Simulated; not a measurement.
# Ca4Au4Pb2, LDA: a self-consistent calculation at fixed positions

Program: an electronic-structure code (development build), plane waves with its own PAW datasets. The cell is a slab in vacuum. It was generated, and needn't be a real material.

## Input

Lengths are in Å, energies in eV and positions fractional. Keys for the starting density, mixing and convergence are left out.

```yaml
crystal:
  lattice:
    - [3.819476, 0.0, 0.0]
    - [0.052571, -7.982977, 0.0]
    - [0.0, 0.0, 23.52677117]
  atoms:
    - { symbol: Ca, position: [0.410394, 0.678992, 0.63870945] }
    - { symbol: Ca, position: [0.406016, 0.181124, 0.36129055] }
    - { symbol: Ca, position: [0.411284, 0.3012, 0.52295192] }
    - { symbol: Ca, position: [0.460037, 0.830963, 0.46905824] }
    - { symbol: Au, position: [0.020345, 0.116232, 0.45636899] }
    - { symbol: Au, position: [0.903912, 0.55441, 0.52623463] }
    - { symbol: Au, position: [0.011873, 0.89983, 0.36796197] }
    - { symbol: Au, position: [0.919959, 0.362137, 0.63456395] }
    - { symbol: Pb, position: [0.913289, 0.941234, 0.57811066] }
    - { symbol: Pb, position: [0.006112, 0.485345, 0.42499022] }
kpoints:
  mp_grid: { grid: [5, 3, 1], shift: [0.0, 0.5, 0.0] }
magnetization:
  spin_polarized: false
scf:
  occupations: { method: fermi_dirac }
  lower_state_search: "off"
hamiltonian:
  pseudopotentials: { kind: paw }
  xc: lda
efield:
  axis: 3
  dipole_correction: true
basis:
  ecutwfc: 420
```

## Result

- Free energy: -81756.5002 eV per cell, -8175.6500 eV per atom (its zero depends on the PAW datasets)
- Energy extrapolated to zero smearing: -81756.3909 eV per cell
- Valence electrons: 144
- k-points at the start of the run: 8
- Spin: not polarised

Electrons near each atom are the smooth valence density's integral over a sphere (radii in Å: Ca 1.40, Au 1.40, Pb 1.40). The spheres may overlap, only waves up to 11 Å⁻¹ are summed, and the values aren't ionic charges.

| Atom | Electrons |
|---|---|
| Ca 1 | 8.39 |
| Ca 2 | 8.53 |
| Ca 3 | 8.65 |
| Ca 4 | 8.51 |
| Au 5 | 18.01 |
| Au 6 | 18.01 |
| Au 7 | 17.83 |
| Au 8 | 17.70 |
| Pb 9 | 12.06 |
| Pb 10 | 12.21 |

Long-wave Fourier components of the smooth valence density, as its integral over the cell times exp(-iG·r), in electrons:

| h k l | d, Å | Re | Im |
|---|---|---|---|
| 0 0 1 | 23.527 | -119 | -2.05 |
| 0 0 2 | 11.763 | 59.2 | 4.28 |
| 0 1 0 | 7.983 | 0.06 | -6.28 |
| 0 0 3 | 7.842 | -2.38 | -6.30 |
| 0 1 1 | 7.560 | 2.70 | -15.8 |
| 0 1 -1 | 7.560 | -0.59 | 26.2 |
| 0 1 2 | 6.606 | -4.50 | 24.2 |
| 0 1 -2 | 6.606 | -3.10 | -29.8 |
| 0 0 4 | 5.882 | -22.8 | 7.24 |
| 0 1 3 | 5.594 | 3.41 | -14.5 |
| 0 1 -3 | 5.594 | 10.2 | 16.1 |
| 0 1 4 | 4.735 | -0.08 | -3.31 |
| 0 1 -4 | 4.735 | -17.2 | 2.18 |
| 0 0 5 | 4.705 | 13.2 | -6.43 |

This state isn't known to be the ground state.
